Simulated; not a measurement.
# Ta2S6, BLYP: a self-consistent calculation at fixed positions

Program: an electronic-structure code (development build), plane waves with its own PAW datasets. The cell is a known structure type with other elements put in, at an estimated volume, with no exact symmetry. It was generated, and needn't be a real material.

## Input

Lengths are in Å, energies in eV and positions fractional. Keys for the starting density, mixing and convergence are left out.

```yaml
crystal:
  lattice:
    - [1.64662849, 2.82542806, 0.0921002]
    - [-1.70570503, 2.85953632, 0.04410587]
    - [0.25312521, 0.41474751, 17.13406073]
  atoms:
    - { symbol: Ta, position: [0.381071, 0.314688, 0.248187] }
    - { symbol: Ta, position: [0.667494, 0.644527, 0.757068] }
    - { symbol: S, position: [0.945969, 0.019317, 0.161004] }
    - { symbol: S, position: [0.972739, 0.983525, 0.656658] }
    - { symbol: S, position: [0.085601, 0.968609, 0.355326] }
    - { symbol: S, position: [0.990265, 0.968867, 0.836343] }
    - { symbol: S, position: [0.99062, 0.073862, 0.003577] }
    - { symbol: S, position: [0.003686, 0.008562, 0.505378] }
kpoints:
  mp_grid: { grid: [6, 6, 1], shift: [0.0, 0.0, 0.0] }
magnetization:
  spin_polarized: false
scf:
  occupations: { method: fermi_dirac }
  lower_state_search: "off"
hamiltonian:
  pseudopotentials: { kind: paw }
  xc: blyp
basis:
  ecutwfc: 420
```

## Result

- Free energy: -25353.2045 eV per cell, -3169.1506 eV per atom (its zero depends on the PAW datasets)
- Energy extrapolated to zero smearing: -25353.1018 eV per cell
- Valence electrons: 62
- k-points at the start of the run: 20
- Spin: not polarised

Electrons near each atom are the smooth valence density's integral over a sphere (radii in Å: Ta 1.40, S 1.32). The spheres may overlap, only waves up to 11 Å⁻¹ are summed, and the values aren't ionic charges.

| Atom | Electrons |
|---|---|
| Ta 1 | 11.38 |
| Ta 2 | 11.49 |
| S 3 | 5.64 |
| S 4 | 5.38 |
| S 5 | 5.30 |
| S 6 | 5.70 |
| S 7 | 4.81 |
| S 8 | 4.84 |

Long-wave Fourier components of the smooth valence density, as its integral over the cell times exp(-iG·r), in electrons:

| h k l | d, Å | Re | Im |
|---|---|---|---|
| 0 0 1 | 17.114 | 0.00 | 0.37 |
| 0 0 2 | 8.557 | -20.9 | 0.36 |
| 0 0 3 | 5.705 | -2.13 | -1.02 |
| 0 0 4 | 4.278 | 14.8 | -1.28 |
| 0 0 5 | 3.423 | 4.37 | 0.18 |
| 0 1 0 | 2.913 | 7.84 | -1.05 |
| 0 1 -1 | 2.873 | 10.5 | 0.12 |
| 0 1 1 | 2.872 | -11.8 | -2.29 |
| 1 0 0 | 2.859 | 5.97 | 1.43 |
| 0 0 6 | 2.852 | 1.41 | -0.31 |
| 1 0 1 | 2.843 | -10.5 | 3.38 |
| 1 1 0 | 2.840 | 9.00 | 0.04 |
| 1 1 1 | 2.824 | 9.70 | -0.28 |
| 1 0 -1 | 2.797 | 9.73 | -0.58 |

This state isn't known to be the ground state.
